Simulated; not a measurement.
# Pb2Ti2O6, PBE +U: a self-consistent calculation at fixed positions

Program: an electronic-structure code (development build), plane waves with its own PAW datasets. The cell matches entry 2107529 of the Crystallography Open Database, at 0.968 times its volume per atom.

## Input

Lengths are in Å, energies in eV and positions fractional. Keys for the starting density, mixing and convergence are left out.

```yaml
crystal:
  lattice:
    - [3.92049171, 0.0, 3.92049171]
    - [0.0, 3.92049171, 0.0]
    - [3.92049171, 0.0, -3.92049171]
  atoms:
    - { symbol: Pb, position: [0.0, 0.0, 0.0] }
    - { symbol: Pb, position: [0.5, 0.0, 0.5] }
    - { symbol: Ti, position: [0.0, 0.5, 0.5] }
    - { symbol: Ti, position: [0.5, 0.5, 0.0] }
    - { symbol: O, position: [0.25, 0.5, 0.75] }
    - { symbol: O, position: [0.75, 0.5, 0.25] }
    - { symbol: O, position: [0.0, 0.0, 0.5] }
    - { symbol: O, position: [0.5, 0.0, 0.0] }
    - { symbol: O, position: [0.25, 0.5, 0.25] }
    - { symbol: O, position: [0.75, 0.5, 0.75] }
kpoints:
  mp_grid: { grid: [3, 5, 3], shift: [0.0, 0.5, 0.0] }
magnetization:
  spin_polarized: false
scf:
  occupations: { method: methfessel_paxton, width: 0.034 }
hamiltonian:
  pseudopotentials: { kind: paw }
  xc: pbe
  hubbard:
    projectors: all-electron-ortho-atomic
    sites: [{ species: Ti, l: d, u_eff: 6.35 }]
basis:
  ecutwfc: 420
```

## Result

- Free energy: -32214.0080 eV per cell, -3221.4008 eV per atom (its zero depends on the PAW datasets)
- Energy extrapolated to zero smearing: -32214.0080 eV per cell
- Valence electrons: 88
- k-points at the start of the run: 9
- Spin: not polarised

Electrons near each atom are the smooth valence density's integral over a sphere (radii in Å: Pb 1.40, Ti 1.40, O 0.95). The spheres may overlap, only waves up to 11 Å⁻¹ are summed, and the values aren't ionic charges.

| Atom | Electrons |
|---|---|
| Pb 1 | 11.81 |
| Pb 2 | 11.81 |
| Ti 3 | 11.82 |
| Ti 4 | 11.82 |
| O 5 | 5.74 |
| O 6 | 5.74 |
| O 7 | 5.74 |
| O 8 | 5.74 |
| O 9 | 5.74 |
| O 10 | 5.74 |

Eigenvalues of the Hubbard occupation matrices (for one spin):

- Ti 3 3d: 0.14 0.14 0.14 0.29 0.29
- Ti 4 3d: 0.14 0.14 0.14 0.29 0.29

Long-wave Fourier components of the smooth valence density, as its integral over the cell times exp(-iG·r), in electrons:

| h k l | d, Å | Re | Im |
|---|---|---|---|
| 0 1 0 | 3.921 | -8.51 | 0.00 |
| 1 0 1 | 3.921 | -8.50 | 0.00 |
| 1 0 -1 | 3.921 | -8.50 | 0.00 |
| 0 0 2 | 2.772 | 18.3 | 0.00 |
| 1 1 1 | 2.772 | 18.3 | 0.00 |
| 1 1 -1 | 2.772 | 18.3 | 0.00 |
| 1 -1 1 | 2.772 | 18.3 | 0.00 |
| 1 -1 -1 | 2.772 | 18.3 | 0.00 |
| 2 0 0 | 2.772 | 18.3 | 0.00 |
| 0 1 2 | 2.264 | 21.0 | 0.00 |
| 0 1 -2 | 2.264 | 21.0 | 0.00 |
| 2 1 0 | 2.264 | 21.0 | 0.00 |
| 2 -1 0 | 2.264 | 21.0 | 0.00 |
| 0 2 0 | 1.960 | 35.3 | 0.00 |

This state isn't known to be the ground state.
